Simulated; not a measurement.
# SrFeO3, a composed functional: a self-consistent calculation at fixed positions

Program: an electronic-structure code (development build), plane waves with its own PAW datasets. The cell is a known structure type with other elements put in, at an estimated volume. It was generated, and needn't be a real material.

## Input

Lengths are in Å, energies in eV and positions fractional. Keys for the starting density, mixing and convergence are left out.

```yaml
crystal:
  lattice:
    - [3.992412, 0.0, 0.0]
    - [0.0, 3.992412, 0.0]
    - [0.0, 0.0, 3.992412]
  atoms:
    - { symbol: Sr, position: [0.0, 0.0, 0.0] }
    - { symbol: Fe, position: [0.5, 0.5, 0.5], spin: 4.0 }
    - { symbol: O, position: [0.5, 0.5, 0.0] }
    - { symbol: O, position: [0.0, 0.5, 0.5] }
    - { symbol: O, position: [0.5, 0.0, 0.5] }
kpoints:
  mp_grid: { grid: [3, 3, 3], shift: [0, 0, 0] }
magnetization:
  spin_polarized: true
scf:
  occupations: { method: fermi_dirac, width: 0.0877 }
hamiltonian:
  pseudopotentials: { kind: paw }
  xc:
    exchange: pbe
    correlation: pbe
    exx: [{ coeff: 0.195, omega: 0.974 }, { coeff: 0.045 }]
basis:
  ecutwfc: 420
```

## Result

The hybrid ran on the mesh above. Its free energy and density were then corrected to a 5×5×5 mesh, by adding the change that a PBE run showed between the two meshes.

- Free energy: -9729.2386 eV per cell, -1945.8477 eV per atom (its zero depends on the PAW datasets)
- Valence electrons: 44
- k-points at the start of the run: 4
- Spin: collinear
- Total spin moment of the cell: about 4.0 μB

Electrons near each atom are the smooth valence density's integral over a sphere (radii in Å: Sr 1.40, Fe 1.40, O 0.95). The spheres may overlap, only waves up to 11 Å⁻¹ are summed, and the values aren't ionic charges. The spin moments are the program's own, from other spheres that don't overlap.

| Atom | Electrons | Spin moment, μB |
|---|---|---|
| Sr 1 | 7.99 | 0.00 |
| Fe 2 | 15.88 | 3.45 |
| O 3 | 5.63 | 0.06 |
| O 4 | 5.63 | 0.06 |
| O 5 | 5.63 | 0.06 |

Long-wave Fourier components of the smooth valence density, as its integral over the cell times exp(-iG·r), in electrons:

| h k l | d, Å | Re | Im |
|---|---|---|---|
| 0 0 1 | 3.992 | -11.7 | 0.00 |
| 0 1 0 | 3.992 | -11.7 | 0.00 |
| 1 0 0 | 3.992 | -11.7 | 0.00 |
| 0 1 1 | 2.823 | 10.7 | 0.00 |
| 0 1 -1 | 2.823 | 10.7 | 0.00 |
| 1 0 1 | 2.823 | 10.7 | 0.00 |
| 1 0 -1 | 2.823 | 10.7 | 0.00 |
| 1 1 0 | 2.823 | 10.7 | 0.00 |
| 1 -1 0 | 2.823 | 10.7 | 0.00 |
| 1 1 1 | 2.305 | 4.54 | 0.00 |
| 1 1 -1 | 2.305 | 4.54 | 0.00 |
| 1 -1 1 | 2.305 | 4.54 | 0.00 |
| 1 -1 -1 | 2.305 | 4.54 | 0.00 |
| 0 0 2 | 1.996 | 19.5 | 0.00 |

This state isn't known to be the ground state.
